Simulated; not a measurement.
# Ge2Ag6Se6, BLYP: a self-consistent calculation at fixed positions

Program: an electronic-structure code (development build), plane waves with its own PAW datasets. The cell is a known structure type with other elements put in, at an estimated volume. It was generated, and needn't be a real material.

## Input

Lengths are in Å, energies in eV and positions fractional. Keys for the starting density, mixing and convergence are left out.

```yaml
crystal:
  lattice:
    - [5.553032, 3.206044, 2.869815]
    - [-5.553032, 3.206044, 2.869815]
    - [0.0, -6.412088, 2.869815]
  atoms:
    - { symbol: Ge, position: [0.0, 0.0, 0.0] }
    - { symbol: Ge, position: [0.5, 0.5, 0.5] }
    - { symbol: Ag, position: [0.4789, 0.2835, 0.9216] }
    - { symbol: Ag, position: [0.9216, 0.4789, 0.2835] }
    - { symbol: Ag, position: [0.2835, 0.9216, 0.4789] }
    - { symbol: Ag, position: [0.4216, 0.7835, 0.9789] }
    - { symbol: Ag, position: [0.7835, 0.9789, 0.4216] }
    - { symbol: Ag, position: [0.9789, 0.4216, 0.7835] }
    - { symbol: Se, position: [0.5819, 0.2462, 0.2717] }
    - { symbol: Se, position: [0.2717, 0.5819, 0.2462] }
    - { symbol: Se, position: [0.2462, 0.2717, 0.5819] }
    - { symbol: Se, position: [0.7717, 0.7462, 0.0819] }
    - { symbol: Se, position: [0.7462, 0.0819, 0.7717] }
    - { symbol: Se, position: [0.0819, 0.7717, 0.7462] }
kpoints:
  mp_grid: { grid: [3, 3, 3], shift: [0.0, 0.0, 0.0] }
magnetization:
  spin_polarized: false
scf:
  occupations: { method: fermi_dirac }
  lower_state_search: "off"
hamiltonian:
  pseudopotentials: { kind: paw }
  xc: blyp
basis:
  ecutwfc: 420
```

## Result

- Free energy: -87125.4315 eV per cell, -6223.2451 eV per atom (its zero depends on the PAW datasets)
- Energy extrapolated to zero smearing: -87125.3061 eV per cell
- Valence electrons: 238
- k-points at the start of the run: 6
- Spin: not polarised

Electrons near each atom are the smooth valence density's integral over a sphere (radii in Å: Ge 1.40, Ag 1.40, Se 1.40). The spheres may overlap, only waves up to 11 Å⁻¹ are summed, and the values aren't ionic charges.

| Atom | Electrons |
|---|---|
| Ge 1 | 13.03 |
| Ge 2 | 13.03 |
| Ag 3 | 18.10 |
| Ag 4 | 18.10 |
| Ag 5 | 18.10 |
| Ag 6 | 18.10 |
| Ag 7 | 18.10 |
| Ag 8 | 18.10 |
| Se 9 | 15.18 |
| Se 10 | 15.18 |
| Se 11 | 15.18 |
| Se 12 | 15.18 |
| Se 13 | 15.18 |
| Se 14 | 15.18 |

Long-wave Fourier components of the smooth valence density, as its integral over the cell times exp(-iG·r), in electrons:

| h k l | d, Å | Re | Im |
|---|---|---|---|
| 0 1 -1 | 5.553 | -14.0 | 0.00 |
| 1 0 -1 | 5.553 | -14.0 | 0.00 |
| 1 -1 0 | 5.553 | -14.0 | 0.00 |
| 0 1 1 | 3.929 | 10.5 | 28.7 |
| 1 0 1 | 3.929 | 10.5 | 28.7 |
| 1 1 0 | 3.929 | 10.5 | 28.7 |
| 0 2 -1 | 3.349 | -27.6 | 12.5 |
| 0 1 -2 | 3.349 | 27.6 | 12.5 |
| 1 0 -2 | 3.349 | -27.6 | -12.5 |
| 2 0 -1 | 3.349 | 27.6 | -12.5 |
| 1 -2 0 | 3.349 | 27.6 | 12.5 |
| 2 -1 0 | 3.349 | -27.6 | 12.5 |
| 0 0 2 | 3.207 | 3.04 | 25.4 |
| 0 2 0 | 3.207 | 3.04 | 25.4 |

This state isn't known to be the ground state.
